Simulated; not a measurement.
# Zn2Sc2, HSE06: a self-consistent calculation at fixed positions

Program: an electronic-structure code (development build), plane waves with its own PAW datasets. The cell is strained, with displaced atoms. It was generated, and needn't be a real material.

## Input

Lengths are in Å, energies in eV and positions fractional. Keys for the starting density, mixing and convergence are left out.

```yaml
crystal:
  lattice:
    - [6.736159, 0.043403, 0.180653]
    - [0.021702, 3.324873, -0.048086]
    - [0.090326, -0.048086, 3.432223]
  atoms:
    - { symbol: Zn, position: [0.210806, 0.432593, 0.51646] }
    - { symbol: Zn, position: [0.745106, 0.512454, 0.452464] }
    - { symbol: Sc, position: [0.951904, 0.077118, 0.002353] }
    - { symbol: Sc, position: [0.459323, 0.067064, 0.968511] }
kpoints:
  mp_grid: { grid: [2, 3, 3], shift: [0, 0, 0] }
magnetization:
  spin_polarized: false
scf:
  occupations: { method: fermi_dirac }
hamiltonian:
  pseudopotentials: { kind: paw }
  xc: hse06
basis:
  ecutwfc: 420
```

## Result

The hybrid ran on the mesh above. Its free energy and density were then corrected to a 3×5×5 mesh, by adding the change that a PBE run showed between the two meshes.

- Free energy: -10910.5250 eV per cell, -2727.6312 eV per atom (its zero depends on the PAW datasets)
- Valence electrons: 46
- k-points at the start of the run: 10
- Spin: not polarised

Electrons near each atom are the smooth valence density's integral over a sphere (radii in Å: Zn 1.40, Sc 1.40). The spheres may overlap, only waves up to 11 Å⁻¹ are summed, and the values aren't ionic charges.

| Atom | Electrons |
|---|---|
| Zn 1 | 11.38 |
| Zn 2 | 11.41 |
| Sc 3 | 9.53 |
| Sc 4 | 9.41 |

Long-wave Fourier components of the smooth valence density, as its integral over the cell times exp(-iG·r), in electrons:

| h k l | d, Å | Re | Im |
|---|---|---|---|
| 1 0 0 | 6.729 | 2.26 | 0.76 |
| 0 0 1 | 3.428 | -4.00 | -0.50 |
| 2 0 0 | 3.364 | -5.41 | 2.45 |
| 0 1 0 | 3.324 | -4.96 | -9.00 |
| 1 0 1 | 3.122 | 2.01 | -0.62 |
| 1 1 0 | 2.997 | -5.69 | -1.94 |
| 1 0 -1 | 2.990 | -5.44 | 1.38 |
| 1 -1 0 | 2.963 | 1.98 | 0.43 |
| 2 0 1 | 2.468 | 22.1 | 11.7 |
| 0 1 -1 | 2.421 | 21.8 | -4.22 |
| 2 1 0 | 2.381 | 21.6 | 6.70 |
| 0 1 1 | 2.352 | 22.9 | 0.45 |
| 2 -1 0 | 2.348 | 19.5 | 9.73 |
| 2 0 -1 | 2.339 | 21.5 | 6.64 |

This state isn't known to be the ground state.
